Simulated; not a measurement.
# W4Hf2, PBE with spin-orbit coupling: a self-consistent calculation at fixed positions

Program: an electronic-structure code (development build), plane waves with its own PAW datasets. The cell matches entry 1537906 of the Crystallography Open Database, at 1.044 times its volume per atom.

## Input

Lengths are in Å, energies in eV and positions fractional. Keys for the starting density, mixing and convergence are left out.

```yaml
crystal:
  lattice:
    - [0.0, 3.839562, 3.839562]
    - [3.839562, 0.0, 3.839562]
    - [3.839562, 3.839562, 0.0]
  atoms:
    - { symbol: W, position: [0.625, 0.625, 0.625] }
    - { symbol: W, position: [0.125, 0.625, 0.625] }
    - { symbol: W, position: [0.625, 0.625, 0.125] }
    - { symbol: W, position: [0.625, 0.125, 0.625] }
    - { symbol: Hf, position: [0.0, 0.0, 0.0] }
    - { symbol: Hf, position: [0.25, 0.25, 0.25] }
kpoints:
  mp_grid: { grid: [4, 4, 4], shift: [0.0, 0.0, 0.0] }
magnetization:
  noncollinear: true
  spin_orbit: true
scf:
  occupations: { method: fermi_dirac }
hamiltonian:
  pseudopotentials: { kind: paw_fr }
  xc: pbe
basis:
  ecutwfc: 420
```

## Result

- Free energy: -73118.9534 eV per cell, -12186.4922 eV per atom (its zero depends on the PAW datasets)
- Energy extrapolated to zero smearing: -73118.9271 eV per cell
- Valence electrons: 108
- k-points at the start of the run: 8
- Spin: spinor wavefunctions, with every site's spin moment under 0.01 μB

Electrons near each atom are the smooth valence density's integral over a sphere (radii in Å: W 1.40, Hf 1.40). The spheres may overlap, only waves up to 11 Å⁻¹ are summed, and the values aren't ionic charges.

| Atom | Electrons |
|---|---|
| W 1 | 12.59 |
| W 2 | 12.59 |
| W 3 | 12.59 |
| W 4 | 12.59 |
| Hf 5 | 23.86 |
| Hf 6 | 23.86 |

Long-wave Fourier components of the smooth valence density, as its integral over the cell times exp(-iG·r), in electrons:

| h k l | d, Å | Re | Im |
|---|---|---|---|
| 0 0 1 | 4.434 | 6.70 | -6.70 |
| 0 1 0 | 4.434 | 6.70 | -6.70 |
| 1 0 0 | 4.434 | 6.70 | -6.70 |
| 1 1 1 | 4.434 | 6.70 | 6.70 |
| 0 1 -1 | 2.715 | 32.3 | 0.00 |
| 1 0 -1 | 2.715 | 32.3 | 0.00 |
| 1 1 2 | 2.715 | 32.3 | 0.00 |
| 1 -1 0 | 2.715 | 32.3 | 0.00 |
| 1 2 1 | 2.715 | 32.3 | 0.00 |
| 2 1 1 | 2.715 | 32.3 | 0.00 |
| 0 1 2 | 2.315 | 21.2 | 21.2 |
| 0 2 1 | 2.315 | 21.2 | 21.2 |
| 1 0 2 | 2.315 | 21.2 | 21.2 |
| 1 1 -1 | 2.315 | 21.2 | -21.2 |

This state isn't known to be the ground state.
